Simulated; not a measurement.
# Ca4Sr4Ga4, a composed functional: a self-consistent calculation at fixed positions

Program: an electronic-structure code (development build), plane waves with its own PAW datasets. The cell is a known structure type with other elements put in, then strained and with its atoms displaced. It was generated, and needn't be a real material.

## Input

Lengths are in Å, energies in eV and positions fractional. Keys for the starting density, mixing and convergence are left out.

```yaml
crystal:
  lattice:
    - [8.371532, -0.055333, 0.253636]
    - [-0.033708, 5.051741, -0.163623]
    - [0.28673, -0.30364, 9.356027]
  atoms:
    - { symbol: Ca, position: [0.200466, 0.311489, 0.053579] }
    - { symbol: Ca, position: [0.311358, 0.913649, 0.619668] }
    - { symbol: Ca, position: [0.64273, 0.314757, 0.438171] }
    - { symbol: Ca, position: [0.831807, 0.807556, 0.936155] }
    - { symbol: Sr, position: [0.983614, 0.211144, 0.674884] }
    - { symbol: Sr, position: [0.484757, 0.785201, 0.193527] }
    - { symbol: Sr, position: [0.507579, 0.261581, 0.829739] }
    - { symbol: Sr, position: [0.97908, 0.805037, 0.300316] }
    - { symbol: Ga, position: [0.257656, 0.188888, 0.340532] }
    - { symbol: Ga, position: [0.228959, 0.725142, 0.9758] }
    - { symbol: Ga, position: [0.757866, 0.253744, 0.103417] }
    - { symbol: Ga, position: [0.747565, 0.760626, 0.578725] }
kpoints:
  mp_grid: { grid: [2, 4, 2], shift: [0.0, 0.0, 0.5] }
magnetization:
  spin_polarized: false
scf:
  occupations: { method: fermi_dirac }
  lower_state_search: "off"
hamiltonian:
  pseudopotentials: { kind: paw }
  xc:
    exchange: { pbe: { weight: 1.0, kappa: 0.929, mu: 0.1717 } }
    correlation: pbe
basis:
  ecutwfc: 420
```

## Result

- Free energy: -36331.6344 eV per cell, -3027.6362 eV per atom (its zero depends on the PAW datasets)
- Energy extrapolated to zero smearing: -36331.4179 eV per cell
- Valence electrons: 132
- k-points at the start of the run: 8
- Spin: not polarised

Electrons near each atom are the smooth valence density's integral over a sphere (radii in Å: Ca 1.40, Sr 1.40, Ga 1.40). The spheres may overlap, only waves up to 11 Å⁻¹ are summed, and the values aren't ionic charges.

| Atom | Electrons |
|---|---|
| Ca 1 | 8.72 |
| Ca 2 | 8.41 |
| Ca 3 | 8.44 |
| Ca 4 | 8.43 |
| Sr 5 | 8.04 |
| Sr 6 | 8.06 |
| Sr 7 | 8.02 |
| Sr 8 | 8.03 |
| Ga 9 | 11.88 |
| Ga 10 | 12.09 |
| Ga 11 | 11.87 |
| Ga 12 | 11.90 |

Long-wave Fourier components of the smooth valence density, as its integral over the cell times exp(-iG·r), in electrons:

| h k l | d, Å | Re | Im |
|---|---|---|---|
| 0 0 1 | 9.329 | 7.09 | -8.03 |
| 1 0 0 | 8.360 | -0.43 | -0.30 |
| 1 0 1 | 6.421 | -2.01 | -7.48 |
| 1 0 -1 | 6.047 | 8.37 | -9.11 |
| 0 1 0 | 5.044 | 11.5 | -2.67 |
| 0 0 2 | 4.664 | 13.4 | -8.23 |
| 0 1 -1 | 4.561 | 0.20 | -0.27 |
| 1 -1 0 | 4.338 | 4.50 | -9.77 |
| 0 1 1 | 4.322 | -16.3 | 2.61 |
| 1 1 0 | 4.299 | -0.05 | 0.47 |
| 1 0 2 | 4.182 | 14.4 | 2.57 |
| 2 0 0 | 4.180 | -33.4 | 2.38 |
| 1 -1 1 | 4.071 | -18.2 | 12.2 |
| 1 0 -2 | 3.973 | -10.7 | 6.85 |

This state isn't known to be the ground state.
